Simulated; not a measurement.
# Pt4Sn4, r2SCAN: a self-consistent calculation at fixed positions

Program: an electronic-structure code (development build), plane waves with its own PAW datasets. The cell is strained, with displaced atoms. It was generated, and needn't be a real material.

## Input

Lengths are in Å, energies in eV and positions fractional. Keys for the starting density, mixing and convergence are left out.

```yaml
crystal:
  lattice:
    - [6.104986, 3.52472, -0.006835]
    - [-2.030953, 3.517717, -0.001457]
    - [-0.003557, -0.00428, 5.38253]
  atoms:
    - { symbol: Pt, position: [0.966038, 0.053363, 0.047177] }
    - { symbol: Pt, position: [0.463011, 0.440292, 0.0228] }
    - { symbol: Pt, position: [0.002151, 0.970241, 0.454088] }
    - { symbol: Pt, position: [0.485615, 0.550995, 0.462318] }
    - { symbol: Sn, position: [0.160393, 0.547768, 0.229438] }
    - { symbol: Sn, position: [0.640214, 0.989253, 0.30664] }
    - { symbol: Sn, position: [0.277679, 0.017804, 0.790392] }
    - { symbol: Sn, position: [0.856235, 0.543838, 0.744064] }
kpoints:
  mp_grid: { grid: [3, 5, 4], shift: [0.0, 0.5, 0.0] }
magnetization:
  spin_polarized: false
scf:
  occupations: { method: gaussian, width: 0.0918 }
  lower_state_search: "off"
hamiltonian:
  pseudopotentials: { kind: paw }
  xc: r2scan
basis:
  ecutwfc: 500
```

## Result

- Free energy: -74300.7528 eV per cell, -9287.5941 eV per atom (its zero depends on the PAW datasets)
- Energy extrapolated to zero smearing: -74300.7452 eV per cell
- Valence electrons: 128
- k-points at the start of the run: 31
- Spin: not polarised

Electrons near each atom are the smooth valence density's integral over a sphere (radii in Å: Pt 1.40, Sn 1.40). The spheres may overlap, only waves up to 11 Å⁻¹ are summed, and the values aren't ionic charges.

| Atom | Electrons |
|---|---|
| Pt 1 | 17.63 |
| Pt 2 | 17.38 |
| Pt 3 | 17.70 |
| Pt 4 | 17.49 |
| Sn 5 | 12.78 |
| Sn 6 | 12.71 |
| Sn 7 | 12.43 |
| Sn 8 | 12.32 |

Long-wave Fourier components of the smooth valence density, as its integral over the cell times exp(-iG·r), in electrons:

| h k l | d, Å | Re | Im |
|---|---|---|---|
| 1 0 0 | 7.049 | 4.33 | -5.39 |
| 0 0 1 | 5.383 | 0.17 | -14.1 |
| 1 0 -1 | 4.282 | 1.47 | -8.36 |
| 1 0 1 | 4.274 | 2.63 | -3.13 |
| 0 1 0 | 4.062 | 1.36 | 2.66 |
| 2 0 0 | 3.525 | 30.5 | 7.34 |
| 1 -1 0 | 3.519 | 29.9 | 2.91 |
| 1 1 0 | 3.519 | 28.0 | 6.23 |
| 0 1 -1 | 3.243 | -3.46 | -11.8 |
| 0 1 1 | 3.241 | -0.60 | -16.1 |
| 2 0 -1 | 2.951 | 19.1 | 23.8 |
| 1 1 -1 | 2.948 | -25.8 | 14.0 |
| 1 -1 -1 | 2.946 | -27.7 | 1.06 |
| 2 0 1 | 2.946 | -26.0 | -4.35 |

This state isn't known to be the ground state.
